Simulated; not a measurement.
# O3Sn2K2, PBE: a self-consistent calculation at fixed positions

Program: an electronic-structure code (development build), plane waves with its own PAW datasets. The cell matches entry 1527186 of the Crystallography Open Database, at 1.026 times its volume per atom.

## Input

Lengths are in Å, energies in eV and positions fractional. Keys for the starting density, mixing and convergence are left out.

```yaml
crystal:
  lattice:
    - [3.025996, 1.74706, 4.81625]
    - [-3.025996, 1.74706, 4.81625]
    - [0.0, -3.49412, 4.81625]
  atoms:
    - { symbol: O, position: [0.0, 0.0, 0.5] }
    - { symbol: O, position: [0.5, 0.0, 0.0] }
    - { symbol: O, position: [0.0, 0.5, 0.0] }
    - { symbol: Sn, position: [0.24013, 0.24013, 0.24013] }
    - { symbol: Sn, position: [0.75987, 0.75987, 0.75987] }
    - { symbol: K, position: [0.0, 0.0, 0.0] }
    - { symbol: K, position: [0.5, 0.5, 0.5] }
kpoints:
  mp_grid: { grid: [4, 4, 4], shift: [0.5, 0.5, 0.5] }
magnetization:
  spin_polarized: false
scf:
  occupations: { method: fermi_dirac }
  lower_state_search: "off"
hamiltonian:
  pseudopotentials: { kind: paw }
  xc: pbe
basis:
  ecutwfc: 420
```

## Result

- Free energy: -16828.8689 eV per cell, -2404.1241 eV per atom (its zero depends on the PAW datasets)
- Energy extrapolated to zero smearing: -16828.8688 eV per cell
- Valence electrons: 64
- k-points at the start of the run: 10
- Spin: not polarised

Electrons near each atom are the smooth valence density's integral over a sphere (radii in Å: O 0.95, Sn 1.40, K 1.40). The spheres may overlap, only waves up to 11 Å⁻¹ are summed, and the values aren't ionic charges.

| Atom | Electrons |
|---|---|
| O 1 | 5.69 |
| O 2 | 5.69 |
| O 3 | 5.69 |
| Sn 4 | 12.48 |
| Sn 5 | 12.48 |
| K 6 | 7.84 |
| K 7 | 7.84 |

Long-wave Fourier components of the smooth valence density, as its integral over the cell times exp(-iG·r), in electrons:

| h k l | d, Å | Re | Im |
|---|---|---|---|
| 0 0 1 | 4.927 | 6.84 | 0.00 |
| 0 1 0 | 4.927 | 6.84 | 0.00 |
| 1 0 0 | 4.927 | 6.84 | 0.00 |
| 1 1 1 | 4.816 | -20.4 | 0.00 |
| 0 1 1 | 4.242 | -12.8 | 0.00 |
| 1 0 1 | 4.242 | -12.8 | 0.00 |
| 1 1 0 | 4.242 | -12.8 | 0.00 |
| 0 1 -1 | 3.026 | 22.0 | 0.00 |
| 1 0 -1 | 3.026 | 22.0 | 0.00 |
| 1 -1 0 | 3.026 | 22.0 | 0.00 |
| 1 1 2 | 2.974 | 21.0 | 0.00 |
| 1 2 1 | 2.974 | 21.0 | 0.00 |
| 2 1 1 | 2.974 | 21.0 | 0.00 |
| 1 1 -1 | 2.579 | -11.4 | 0.00 |

This state isn't known to be the ground state.
